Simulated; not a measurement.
# BaDy2CoO5, PBE: a self-consistent calculation at fixed positions

Program: an electronic-structure code (development build), plane waves with its own PAW datasets. The cell is strained, with displaced atoms. It was generated, and needn't be a real material.

## Input

Lengths are in Å, energies in eV and positions fractional. Keys for the starting density, mixing and convergence are left out.

```yaml
crystal:
  lattice:
    - [0.056872, 5.787898, 0.061767]
    - [3.756991, 0.036832, -0.003687]
    - [1.912584, 2.851035, -5.691464]
  atoms:
    - { symbol: Ba, position: [0.981887, 0.991625, 0.997853] }
    - { symbol: Dy, position: [0.708425, 0.225682, 0.587851] }
    - { symbol: Dy, position: [0.298317, 0.800367, 0.402116] }
    - { symbol: Co, position: [0.505597, 0.513211, 0.982534] }
    - { symbol: O, position: [0.492394, 0.996516, 0.006307] }
    - { symbol: O, position: [0.095912, 0.341093, 0.306167] }
    - { symbol: O, position: [0.587895, 0.327752, 0.308942] }
    - { symbol: O, position: [0.912023, 0.651727, 0.705678] }
    - { symbol: O, position: [0.427615, 0.674682, 0.704251] }
kpoints:
  mp_grid: { grid: [4, 5, 3], shift: [0.0, 0.5, 0.5] }
magnetization:
  spin_polarized: false
scf:
  occupations: { method: fermi_dirac }
  lower_state_search: "off"
hamiltonian:
  pseudopotentials: { kind: paw }
  xc: pbe
basis:
  ecutwfc: 420
```

## Result

- Free energy: -35126.0605 eV per cell, -3902.8956 eV per atom (its zero depends on the PAW datasets)
- Energy extrapolated to zero smearing: -35125.2843 eV per cell
- Valence electrons: 97
- k-points at the start of the run: 31
- Spin: not polarised

Electrons near each atom are the smooth valence density's integral over a sphere (radii in Å: Ba 1.40, Dy 1.40, Co 1.39, O 0.95). The spheres may overlap, only waves up to 11 Å⁻¹ are summed, and the values aren't ionic charges.

| Atom | Electrons |
|---|---|
| Ba 1 | 7.38 |
| Dy 2 | 18.10 |
| Dy 3 | 18.05 |
| Co 4 | 17.08 |
| O 5 | 5.75 |
| O 6 | 5.63 |
| O 7 | 5.64 |
| O 8 | 5.63 |
| O 9 | 5.64 |

Long-wave Fourier components of the smooth valence density, as the integral over the cell of the density times exp(-iG·r), in electrons:

| h k l | d, Å | Re | Im |
|---|---|---|---|
| 0 0 1 | 5.720 | -7.68 | 0.93 |
| 1 0 0 | 5.208 | -23.7 | 1.48 |
| 1 0 1 | 5.119 | -24.3 | -0.63 |
| 0 1 1 | 3.571 | -7.38 | -0.19 |
| 0 1 0 | 3.567 | -7.65 | 0.82 |
| 1 0 -1 | 3.216 | 7.46 | 0.82 |
| 1 1 1 | 3.179 | -12.8 | 2.11 |
| 1 0 2 | 3.153 | 7.19 | -0.99 |
| 1 -1 0 | 3.123 | -14.7 | -0.85 |
| 2 0 1 | 2.893 | 27.1 | 3.18 |
| 0 0 2 | 2.860 | 15.0 | 4.12 |
| 1 1 0 | 2.791 | 30.7 | -3.76 |
| 1 1 2 | 2.767 | 29.4 | 1.61 |
| 1 -1 -1 | 2.756 | 29.9 | -0.24 |

This state isn't known to be the ground state. Spin polarisation was switched off, and a magnetic state may lie much lower.
